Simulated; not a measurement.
# Pd2Cl2FeKF3, PBE: a self-consistent calculation at fixed positions

Program: an electronic-structure code (development build), plane waves with its own PAW datasets. The cell is a stack of two films. It was generated, and needn't be a real material.

## Input

Lengths are in Å, energies in eV and positions fractional. Keys for the starting density, mixing and convergence are left out.

```yaml
crystal:
  lattice:
    - [4.785601, 0.073224, -0.034092]
    - [0.061124, 3.885167, -0.02871]
    - [-0.060408, -0.060942, 8.32618]
  atoms:
    - { symbol: Pd, position: [0.374281, 0.408093, 0.12153], spin: 1.0 }
    - { symbol: Pd, position: [0.874704, 0.905707, 0.363625], spin: 1.0 }
    - { symbol: Cl, position: [0.867544, 0.388053, 0.122453], spin: 0.0 }
    - { symbol: Cl, position: [0.365694, 0.900105, 0.363992], spin: 0.0 }
    - { symbol: Fe, position: [0.081278, 0.617543, 0.864768], spin: 4.0 }
    - { symbol: K, position: [0.578463, 0.115144, 0.629682], spin: 0.0 }
    - { symbol: F, position: [0.071901, 0.119836, 0.855453], spin: 0.0 }
    - { symbol: F, position: [0.066498, 0.5992, 0.637472], spin: 0.0 }
    - { symbol: F, position: [0.587779, 0.625352, 0.856854], spin: 0.0 }
kpoints:
  mp_grid: { grid: [4, 5, 2], shift: [0.5, 0.0, 0.5] }
magnetization:
  spin_polarized: true
scf:
  occupations: { method: methfessel_paxton, width: 0.0185 }
hamiltonian:
  pseudopotentials: { kind: paw }
  xc: pbe
basis:
  ecutwfc: 420
```

## Result

- Free energy: -24548.8727 eV per cell, -2727.6525 eV per atom (its zero depends on the PAW datasets)
- Energy extrapolated to zero smearing: -24548.8726 eV per cell
- Valence electrons: 96
- k-points at the start of the run: 20
- Spin: collinear
- Total spin moment of the cell: about 4.2 μB

Electrons near each atom are the smooth valence density's integral over a sphere (radii in Å: Pd 1.40, Cl 1.28, Fe 1.40, K 1.40, F 0.96). The spheres may overlap, only waves up to 11 Å⁻¹ are summed, and the values aren't ionic charges. The spin moments are the program's own, from other spheres that don't overlap.

| Atom | Electrons | Spin moment, μB |
|---|---|---|
| Pd 1 | 17.13 | 0.10 |
| Pd 2 | 17.14 | -0.07 |
| Cl 3 | 6.30 | 0.03 |
| Cl 4 | 6.34 | -0.02 |
| Fe 5 | 15.51 | 3.42 |
| K 6 | 7.95 | 0.00 |
| F 7 | 6.74 | 0.12 |
| F 8 | 6.68 | 0.13 |
| F 9 | 6.65 | 0.06 |

Long-wave Fourier components of the smooth valence density, as its integral over the cell times exp(-iG·r), in electrons:

| h k l | d, Å | Re | Im |
|---|---|---|---|
| 0 0 1 | 8.325 | 9.88 | -0.60 |
| 1 0 0 | 4.784 | 11.9 | -5.46 |
| 1 0 -1 | 4.173 | -5.97 | -21.5 |
| 0 0 2 | 4.162 | -7.79 | 12.3 |
| 1 0 1 | 4.123 | 2.82 | -4.66 |
| 0 1 0 | 3.884 | -9.42 | 8.09 |
| 0 1 -1 | 3.539 | -19.8 | 0.56 |
| 0 1 1 | 3.500 | -30.6 | -15.6 |
| 1 0 -2 | 3.162 | 3.20 | -22.0 |
| 1 0 2 | 3.119 | -9.42 | 21.2 |
| 1 1 0 | 3.062 | -0.81 | 25.9 |
| 1 -1 0 | 2.970 | 5.31 | 1.76 |
| 1 1 -1 | 2.893 | -1.74 | 1.19 |
| 0 1 -2 | 2.860 | 23.0 | -19.1 |

This state isn't known to be the ground state.
